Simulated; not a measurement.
# O4CaGeSc2, a composed functional: a self-consistent calculation at fixed positions

Program: an electronic-structure code (development build), plane waves with its own PAW datasets. The cell is a known structure type with other elements put in, at an estimated volume. It was generated, and needn't be a real material.

## Input

Lengths are in Å, energies in eV and positions fractional. Keys for the starting density, mixing and convergence are left out.

```yaml
crystal:
  lattice:
    - [-2.68174, 2.68174, 3.440202]
    - [2.68174, -2.68174, 3.440202]
    - [2.68174, 2.68174, -3.440202]
  atoms:
    - { symbol: O, position: [0.348, 0.348, 0.398] }
    - { symbol: O, position: [0.652, 0.05, 0.0] }
    - { symbol: O, position: [0.95, 0.95, 0.602] }
    - { symbol: O, position: [0.05, 0.652, 0.0] }
    - { symbol: Ca, position: [0.5, 0.5, 0.0] }
    - { symbol: Ge, position: [0.0, 0.0, 0.0] }
    - { symbol: Sc, position: [0.75, 0.25, 0.5] }
    - { symbol: Sc, position: [0.25, 0.75, 0.5] }
kpoints:
  mp_grid: { grid: [4, 4, 5], shift: [0.5, 0.5, 0.5] }
magnetization:
  spin_polarized: false
scf:
  occupations: { method: fermi_dirac, width: 0.0668 }
  lower_state_search: "off"
hamiltonian:
  pseudopotentials: { kind: paw }
  xc: { exchange: { rpw86: 0.71, rpbe: 0.29 }, correlation: pbe }
basis:
  ecutwfc: 420
```

## Result

- Free energy: -12744.6014 eV per cell, -1593.0752 eV per atom (its zero depends on the PAW datasets)
- Energy extrapolated to zero smearing: -12744.5614 eV per cell
- Valence electrons: 70
- k-points at the start of the run: 26
- Spin: not polarised

Electrons near each atom are the smooth valence density's integral over a sphere (radii in Å: O 0.95, Ca 1.40, Ge 1.40, Sc 1.40). The spheres may overlap, only waves up to 11 Å⁻¹ are summed, and the values aren't ionic charges.

| Atom | Electrons |
|---|---|
| O 1 | 5.80 |
| O 2 | 5.80 |
| O 3 | 5.80 |
| O 4 | 5.80 |
| Ca 5 | 8.65 |
| Ge 6 | 14.43 |
| Sc 7 | 10.25 |
| Sc 8 | 10.25 |

Long-wave Fourier components of the smooth valence density, as its integral over the cell times exp(-iG·r), in electrons:

| h k l | d, Å | Re | Im |
|---|---|---|---|
| 0 1 0 | 4.230 | 7.90 | 0.00 |
| 0 1 -1 | 4.230 | 7.90 | 0.00 |
| 1 0 0 | 4.230 | 7.90 | 0.00 |
| 1 0 -1 | 4.230 | 7.90 | 0.00 |
| 1 -1 0 | 3.793 | 4.10 | 0.00 |
| 0 0 1 | 3.793 | 4.09 | 0.00 |
| 1 1 -1 | 3.440 | -3.17 | 0.01 |
| 1 -1 -1 | 2.682 | 12.4 | 0.00 |
| 1 -1 1 | 2.682 | 12.4 | 0.00 |
| 0 2 -1 | 2.548 | 24.0 | -13.8 |
| 1 1 0 | 2.548 | 24.0 | 13.8 |
| 1 1 -2 | 2.548 | 24.0 | 13.8 |
| 2 0 -1 | 2.548 | 24.0 | -13.8 |
| 0 1 1 | 2.265 | 1.69 | 6.55 |

This state isn't known to be the ground state.
